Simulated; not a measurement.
# Re4Ru3B4, a composed functional: a self-consistent calculation at fixed positions

Program: an electronic-structure code (development build), plane waves with its own PAW datasets. The cell is a crystal's, with a point defect. It was generated, and needn't be a real material.

## Input

Lengths are in Å, energies in eV and positions fractional. Keys for the starting density, mixing and convergence are left out.

```yaml
crystal:
  lattice:
    - [5.699363, -0.016103, -0.082458]
    - [-0.009183, 3.454763, -0.028078]
    - [-0.095685, -0.057133, 6.779128]
  atoms:
    - { symbol: Re, position: [0.016783, 0.224961, 0.156871] }
    - { symbol: Re, position: [0.473819, 0.762406, 0.698839] }
    - { symbol: Re, position: [0.508419, 0.271202, 0.284736] }
    - { symbol: Re, position: [0.951996, 0.812444, 0.827812] }
    - { symbol: Ru, position: [0.115164, 0.253558, 0.534403] }
    - { symbol: Ru, position: [0.317066, 0.794866, 0.070654] }
    - { symbol: Ru, position: [0.848868, 0.727831, 0.442081] }
    - { symbol: B, position: [0.719971, 0.246691, 0.597032] }
    - { symbol: B, position: [0.734315, 0.721451, 0.156103] }
    - { symbol: B, position: [0.290512, 0.299991, 0.866847] }
    - { symbol: B, position: [0.228786, 0.760607, 0.384451] }
kpoints:
  mp_grid: { grid: [3, 5, 3], shift: [0.0, 0.0, 0.5] }
magnetization:
  spin_polarized: false
scf:
  occupations: { method: fermi_dirac }
  lower_state_search: "off"
hamiltonian:
  pseudopotentials: { kind: paw }
  xc: { exchange: pbe, correlation: lyp }
basis:
  ecutwfc: 420
```

## Result

- Free energy: -61664.6285 eV per cell, -5605.8753 eV per atom (its zero depends on the PAW datasets)
- Energy extrapolated to zero smearing: -61664.5037 eV per cell
- Valence electrons: 120
- k-points at the start of the run: 23
- Spin: not polarised

Electrons near each atom are the smooth valence density's integral over a sphere (radii in Å: Re 1.40, Ru 1.40, B 1.15). The spheres may overlap, only waves up to 11 Å⁻¹ are summed, and the values aren't ionic charges.

| Atom | Electrons |
|---|---|
| Re 1 | 13.98 |
| Re 2 | 13.66 |
| Re 3 | 13.89 |
| Re 4 | 13.62 |
| Ru 5 | 15.95 |
| Ru 6 | 16.04 |
| Ru 7 | 16.15 |
| B 8 | 3.10 |
| B 9 | 3.09 |
| B 10 | 2.95 |
| B 11 | 3.25 |

Long-wave Fourier components of the smooth valence density, as its integral over the cell times exp(-iG·r), in electrons:

| h k l | d, Å | Re | Im |
|---|---|---|---|
| 0 0 1 | 6.776 | -8.87 | -8.35 |
| 1 0 0 | 5.698 | 11.2 | -9.36 |
| 1 0 -1 | 4.424 | -3.53 | -12.2 |
| 1 0 1 | 4.301 | -4.37 | -8.99 |
| 0 1 0 | 3.454 | 5.15 | 9.79 |
| 0 0 2 | 3.388 | -0.04 | -7.92 |
| 0 1 -1 | 3.099 | 22.2 | 4.70 |
| 0 1 1 | 3.057 | -10.5 | 9.77 |
| 1 -1 0 | 2.962 | 9.66 | 2.80 |
| 1 0 -2 | 2.950 | 27.6 | -10.1 |
| 1 1 0 | 2.946 | -3.92 | -8.12 |
| 1 0 2 | 2.876 | 1.20 | -1.51 |
| 2 0 0 | 2.849 | 16.2 | 10.4 |
| 1 1 -1 | 2.731 | 15.3 | -0.80 |

This state isn't known to be the ground state.
